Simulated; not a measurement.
# PdLi2O2, PBEsol +U: a self-consistent calculation at fixed positions

Program: an electronic-structure code (development build), plane waves with its own PAW datasets. The cell is strained, with displaced atoms. It was generated, and needn't be a real material.

## Input

Lengths are in Å, energies in eV and positions fractional. Keys for the starting density, mixing and convergence are left out.

```yaml
crystal:
  lattice:
    - [-0.002934, 2.968531, 0.009323]
    - [3.715415, -0.003688, -0.022917]
    - [1.884899, 1.467764, -4.674012]
  atoms:
    - { symbol: Pd, position: [0.954039, 0.978769, 0.012637] }
    - { symbol: Li, position: [0.228902, 0.257981, 0.50497] }
    - { symbol: Li, position: [0.716418, 0.718609, 0.543042] }
    - { symbol: O, position: [0.671583, 0.12963, 0.706409] }
    - { symbol: O, position: [0.330632, 0.83008, 0.276658] }
kpoints:
  mp_grid: { grid: [6, 5, 4], shift: [0.0, 0.0, 0.0] }
magnetization:
  spin_polarized: true
scf:
  occupations: { method: fermi_dirac, width: 0.0439 }
hamiltonian:
  pseudopotentials: { kind: paw }
  xc: pbesol
  hubbard:
    projectors: all-electron-ortho-atomic
    sites:
      - { species: Pd, l: d, u_eff: 1.8 }
      - { species: O, l: p, u_eff: 6.36 }
    double_counting: amf
basis:
  ecutwfc: 420
```

## Result

- Free energy: -8435.6481 eV per cell, -1687.1296 eV per atom (its zero depends on the PAW datasets)
- Energy extrapolated to zero smearing: -8435.6481 eV per cell
- Valence electrons: 36
- k-points at the start of the run: 62
- Spin: collinear, with every site's spin moment under 0.01 μB

Electrons near each atom are the smooth valence density's integral over a sphere (radii in Å: Pd 1.40, Li 1.40, O 0.95). The spheres may overlap, only waves up to 11 Å⁻¹ are summed, and the values aren't ionic charges.

| Atom | Electrons |
|---|---|
| Pd 1 | 17.88 |
| Li 2 | 4.63 |
| Li 3 | 3.82 |
| O 4 | 5.76 |
| O 5 | 5.76 |

Long-wave Fourier components of the smooth valence density, as the integral over the cell of the density times exp(-iG·r), in electrons:

| h k l | d, Å | Re | Im |
|---|---|---|---|
| 0 0 1 | 4.667 | 7.79 | -0.59 |
| 0 1 1 | 3.466 | 19.0 | 1.88 |
| 0 1 0 | 3.437 | 17.6 | 2.31 |
| 1 0 0 | 2.834 | 6.43 | 3.18 |
| 1 0 1 | 2.824 | 4.07 | 2.00 |
| 0 1 2 | 2.400 | 3.20 | -1.85 |
| 0 1 -1 | 2.371 | 2.94 | 1.61 |
| 0 0 2 | 2.333 | 5.64 | -3.14 |
| 1 -1 0 | 2.321 | 5.07 | 2.70 |
| 1 1 1 | 2.317 | 4.82 | 2.13 |
| 1 0 -1 | 2.155 | 14.7 | 2.76 |
| 1 0 2 | 2.141 | 14.2 | 1.51 |
| 1 -1 -1 | 2.089 | 6.90 | 0.65 |
| 1 1 2 | 2.078 | 4.56 | 2.21 |

This state isn't known to be the ground state.
